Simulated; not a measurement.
# Si4N4, a composed functional: a self-consistent calculation at fixed positions

Program: an electronic-structure code (development build), plane waves with its own PAW datasets. The cell is a known structure type with other elements put in, at an estimated volume. It was generated, and needn't be a real material.

## Input

Lengths are in Å, energies in eV and positions fractional. Keys for the starting density, mixing and convergence are left out.

```yaml
crystal:
  lattice:
    - [6.720898, 0.0, 0.0]
    - [0.0, 3.202633, 0.0]
    - [0.0, 0.0, 4.819416]
  atoms:
    - { symbol: Si, position: [0.0336, 0.25, 0.6205] }
    - { symbol: Si, position: [0.4664, 0.75, 0.1205] }
    - { symbol: Si, position: [0.5336, 0.25, 0.8795] }
    - { symbol: Si, position: [0.9664, 0.75, 0.3795] }
    - { symbol: "N", position: [0.1794, 0.25, 0.113] }
    - { symbol: "N", position: [0.3206, 0.75, 0.613] }
    - { symbol: "N", position: [0.6794, 0.25, 0.387] }
    - { symbol: "N", position: [0.8206, 0.75, 0.887] }
kpoints:
  mp_grid: { grid: [3, 6, 4], shift: [0.5, 0.0, 0.0] }
magnetization:
  spin_polarized: false
scf:
  occupations: { method: fermi_dirac }
  lower_state_search: "off"
hamiltonian:
  pseudopotentials: { kind: paw }
  xc:
    exchange: { pbe: { weight: 1.0, kappa: 1.205, mu: 0.2642 } }
    correlation: pbe
basis:
  ecutwfc: 420
```

## Result

- Free energy: -4117.6505 eV per cell, -514.7063 eV per atom (its zero depends on the PAW datasets)
- Energy extrapolated to zero smearing: -4117.5441 eV per cell
- Valence electrons: 36
- k-points at the start of the run: 24
- Spin: not polarised

Electrons near each atom are the smooth valence density's integral over a sphere (radii in Å: Si 1.40, N 1.02). The spheres may overlap, only waves up to 11 Å⁻¹ are summed, and the values aren't ionic charges.

| Atom | Electrons |
|---|---|
| Si 1 | 3.60 |
| Si 2 | 3.60 |
| Si 3 | 3.60 |
| Si 4 | 3.60 |
| N 5 | 4.39 |
| N 6 | 4.39 |
| N 7 | 4.39 |
| N 8 | 4.39 |

Long-wave Fourier components of the smooth valence density, as its integral over the cell times exp(-iG·r), in electrons:

| h k l | d, Å | Re | Im |
|---|---|---|---|
| 1 0 1 | 3.917 | -0.11 | 0.00 |
| 1 0 -1 | 3.917 | -0.11 | 0.00 |
| 2 0 0 | 3.360 | -4.06 | 0.00 |
| 2 0 1 | 2.756 | -5.47 | 0.00 |
| 2 0 -1 | 2.756 | 5.47 | 0.00 |
| 0 1 1 | 2.667 | -6.25 | 0.00 |
| 0 1 -1 | 2.667 | 6.25 | 0.00 |
| 1 1 1 | 2.479 | -7.21 | 0.00 |
| 1 1 -1 | 2.479 | -7.21 | 0.00 |
| 1 -1 1 | 2.479 | 7.21 | 0.00 |
| 1 -1 -1 | 2.479 | 7.21 | 0.00 |
| 0 0 2 | 2.410 | 2.48 | 0.00 |
| 2 1 0 | 2.318 | -8.04 | 0.00 |
| 2 -1 0 | 2.318 | 8.04 | 0.00 |

This state isn't known to be the ground state.
